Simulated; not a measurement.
# La3Mg3Tl3, PBE: a self-consistent calculation at fixed positions

Program: an electronic-structure code (development build), plane waves with its own PAW datasets. The cell matches entry 7222792 of the Crystallography Open Database, at 1.035 times its volume per atom.

## Input

Lengths are in Å, energies in eV and positions fractional. Keys for the starting density, mixing and convergence are left out.

```yaml
crystal:
  lattice:
    - [7.902196, 0.0, 0.0]
    - [-3.951098, 6.843506, 0.0]
    - [0.0, 0.0, 4.832952]
  atoms:
    - { symbol: La, position: [0.42374, 0.0, 0.0] }
    - { symbol: La, position: [0.57626, 0.57626, 0.0] }
    - { symbol: La, position: [0.0, 0.42374, 0.0] }
    - { symbol: Mg, position: [0.7552, 0.0, 0.5] }
    - { symbol: Mg, position: [0.2448, 0.2448, 0.5] }
    - { symbol: Mg, position: [0.0, 0.7552, 0.5] }
    - { symbol: Tl, position: [0.0, 0.0, 0.0] }
    - { symbol: Tl, position: [0.6667, 0.3333, 0.5] }
    - { symbol: Tl, position: [0.3333, 0.6667, 0.5] }
kpoints:
  mp_grid: { grid: [3, 3, 4], shift: [0.0, 0.0, 0.0] }
magnetization:
  spin_polarized: false
scf:
  occupations: { method: fermi_dirac }
  lower_state_search: "off"
hamiltonian:
  pseudopotentials: { kind: paw }
  xc: pbe
basis:
  ecutwfc: 420
```

## Result

- Free energy: -58857.5653 eV per cell, -6539.7295 eV per atom (its zero depends on the PAW datasets)
- Energy extrapolated to zero smearing: -58857.4978 eV per cell
- Valence electrons: 102
- k-points at the start of the run: 12
- Spin: not polarised

Electrons near each atom are the smooth valence density's integral over a sphere (radii in Å: La 1.40, Mg 1.40, Tl 1.40). The spheres may overlap, only waves up to 11 Å⁻¹ are summed, and the values aren't ionic charges.

| Atom | Electrons |
|---|---|
| La 1 | 8.16 |
| La 2 | 8.16 |
| La 3 | 8.16 |
| Mg 4 | 8.86 |
| Mg 5 | 8.86 |
| Mg 6 | 8.86 |
| Tl 7 | 11.42 |
| Tl 8 | 11.45 |
| Tl 9 | 11.45 |

Long-wave Fourier components of the smooth valence density, as its integral over the cell times exp(-iG·r), in electrons:

| h k l | d, Å | Re | Im |
|---|---|---|---|
| 0 1 0 | 6.843 | 2.88 | 0.00 |
| 1 0 0 | 6.843 | 2.88 | 0.00 |
| 1 -1 0 | 6.843 | 2.87 | 0.00 |
| 0 0 1 | 4.833 | -14.1 | 0.00 |
| 1 1 0 | 3.951 | 12.4 | 5.17 |
| 1 -2 0 | 3.951 | 12.4 | 5.17 |
| 2 -1 0 | 3.951 | 12.4 | -5.17 |
| 0 1 1 | 3.948 | 4.81 | 0.00 |
| 0 1 -1 | 3.948 | 4.81 | 0.00 |
| 1 0 1 | 3.948 | 4.81 | 0.00 |
| 1 0 -1 | 3.948 | 4.81 | 0.00 |
| 1 -1 1 | 3.948 | 4.82 | 0.00 |
| 1 -1 -1 | 3.948 | 4.82 | 0.00 |
| 0 2 0 | 3.422 | 2.85 | 0.00 |

This state isn't known to be the ground state.
